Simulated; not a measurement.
# W3Al5, r2SCAN: a self-consistent calculation at fixed positions

Program: an electronic-structure code (development build), plane waves with its own PAW datasets. The cell is a crystal's, with a point defect. It was generated, and needn't be a real material.

## Input

Lengths are in Å, energies in eV and positions fractional. Keys for the starting density, mixing and convergence are left out.

```yaml
crystal:
  lattice:
    - [4.788767, -0.065936, -0.018302]
    - [-2.451485, 4.113012, 0.068551]
    - [-0.025494, 0.095543, 6.498167]
  atoms:
    - { symbol: W, position: [0.490914, 0.50176, 0.171605] }
    - { symbol: W, position: [0.004096, 0.511965, 0.8273] }
    - { symbol: W, position: [0.492397, 0.000834, 0.497712] }
    - { symbol: Al, position: [0.825488, 0.152982, 0.164247] }
    - { symbol: Al, position: [0.836608, 0.662787, 0.499517] }
    - { symbol: Al, position: [0.158633, 0.839297, 0.165504] }
    - { symbol: Al, position: [0.32865, 0.167599, 0.832632] }
    - { symbol: Al, position: [0.160977, 0.322823, 0.506368] }
kpoints:
  mp_grid: { grid: [5, 5, 3], shift: [0.5, 0.5, 0.5] }
magnetization:
  spin_polarized: false
scf:
  occupations: { method: gaussian, width: 0.0323 }
  lower_state_search: "off"
hamiltonian:
  pseudopotentials: { kind: paw }
  xc: r2scan
basis:
  ecutwfc: 500
```

## Result

- Free energy: -33890.5219 eV per cell, -4236.3152 eV per atom (its zero depends on the PAW datasets)
- Energy extrapolated to zero smearing: -33890.5202 eV per cell
- Valence electrons: 57
- k-points at the start of the run: 38
- Spin: not polarised

Electrons near each atom are the smooth valence density's integral over a sphere (radii in Å: W 1.40, Al 1.40). The spheres may overlap, only waves up to 11 Å⁻¹ are summed, and the values aren't ionic charges.

| Atom | Electrons |
|---|---|
| W 1 | 12.54 |
| W 2 | 12.48 |
| W 3 | 12.55 |
| Al 4 | 2.55 |
| Al 5 | 2.64 |
| Al 6 | 2.71 |
| Al 7 | 2.54 |
| Al 8 | 2.72 |

Long-wave Fourier components of the smooth valence density, as its integral over the cell times exp(-iG·r), in electrons:

| h k l | d, Å | Re | Im |
|---|---|---|---|
| 0 0 1 | 6.496 | -1.80 | -1.95 |
| 1 -1 0 | 4.179 | -9.11 | -1.60 |
| 1 0 0 | 4.080 | -7.70 | -2.42 |
| 0 1 0 | 4.078 | -8.95 | -0.36 |
| 1 -1 -1 | 3.549 | 6.17 | 14.2 |
| 0 1 1 | 3.500 | -14.8 | -0.52 |
| 1 -1 1 | 3.481 | 9.05 | -13.8 |
| 1 0 1 | 3.468 | 8.31 | 13.8 |
| 1 0 -1 | 3.442 | 7.22 | -14.3 |
| 0 1 -1 | 3.409 | -15.0 | 0.71 |
| 0 0 2 | 3.248 | -0.66 | -0.41 |
| 1 -1 -2 | 2.591 | -6.51 | 9.46 |
| 0 1 2 | 2.577 | 12.0 | -0.05 |
| 1 0 2 | 2.552 | -5.85 | 9.23 |

This state isn't known to be the ground state.
